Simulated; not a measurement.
# Ag4Sc, PBE: a self-consistent calculation at fixed positions

Program: an electronic-structure code (development build), plane waves with its own PAW datasets. The cell matches entry 2105374 of the Crystallography Open Database, at 1.008 times its volume per atom.

## Input

Lengths are in Å, energies in eV and positions fractional. Keys for the starting density, mixing and convergence are left out.

```yaml
crystal:
  lattice:
    - [0.0, 0.0, 4.078771]
    - [3.295217, -3.295217, 2.039385]
    - [3.295217, 3.295217, -2.039385]
  atoms:
    - { symbol: Ag, position: [0.4, 0.8, 0.6] }
    - { symbol: Ag, position: [0.2, 0.4, 0.8] }
    - { symbol: Ag, position: [0.6, 0.2, 0.4] }
    - { symbol: Ag, position: [0.8, 0.6, 0.2] }
    - { symbol: Sc, position: [0.0, 0.0, 0.0] }
kpoints:
  mp_grid: { grid: [5, 4, 4], shift: [0.5, 0.5, 0.5] }
magnetization:
  spin_polarized: false
scf:
  occupations: { method: fermi_dirac }
  lower_state_search: "off"
hamiltonian:
  pseudopotentials: { kind: paw }
  xc: pbe
basis:
  ecutwfc: 420
```

## Result

- Free energy: -32499.1090 eV per cell, -6499.8218 eV per atom (its zero depends on the PAW datasets)
- Energy extrapolated to zero smearing: -32499.0828 eV per cell
- Valence electrons: 87
- k-points at the start of the run: 40
- Spin: not polarised

Electrons near each atom are the smooth valence density's integral over a sphere (radii in Å: Ag 1.40, Sc 1.40). The spheres may overlap, only waves up to 11 Å⁻¹ are summed, and the values aren't ionic charges.

| Atom | Electrons |
|---|---|
| Ag 1 | 18.14 |
| Ag 2 | 18.14 |
| Ag 3 | 18.14 |
| Ag 4 | 18.14 |
| Sc 5 | 9.52 |

Long-wave Fourier components of the smooth valence density, as its integral over the cell times exp(-iG·r), in electrons:

| h k l | d, Å | Re | Im |
|---|---|---|---|
| 0 1 0 | 4.660 | -7.45 | 0.00 |
| 0 0 1 | 4.660 | -7.45 | 0.00 |
| 1 0 0 | 3.468 | -6.88 | 0.00 |
| 1 1 0 | 3.468 | -6.88 | 0.00 |
| 1 0 -1 | 3.468 | -6.88 | 0.00 |
| 1 1 -1 | 3.468 | -6.88 | 0.00 |
| 0 1 1 | 3.295 | -6.72 | 0.00 |
| 0 1 -1 | 3.295 | -6.72 | 0.00 |
| 1 2 0 | 2.389 | 46.2 | 0.00 |
| 1 0 1 | 2.389 | 46.2 | 0.00 |
| 1 1 1 | 2.389 | -5.23 | 0.00 |
| 1 2 -1 | 2.389 | -5.23 | 0.00 |
| 1 -1 0 | 2.389 | -5.23 | 0.00 |
| 1 -1 -1 | 2.389 | 46.2 | 0.00 |

This state isn't known to be the ground state.
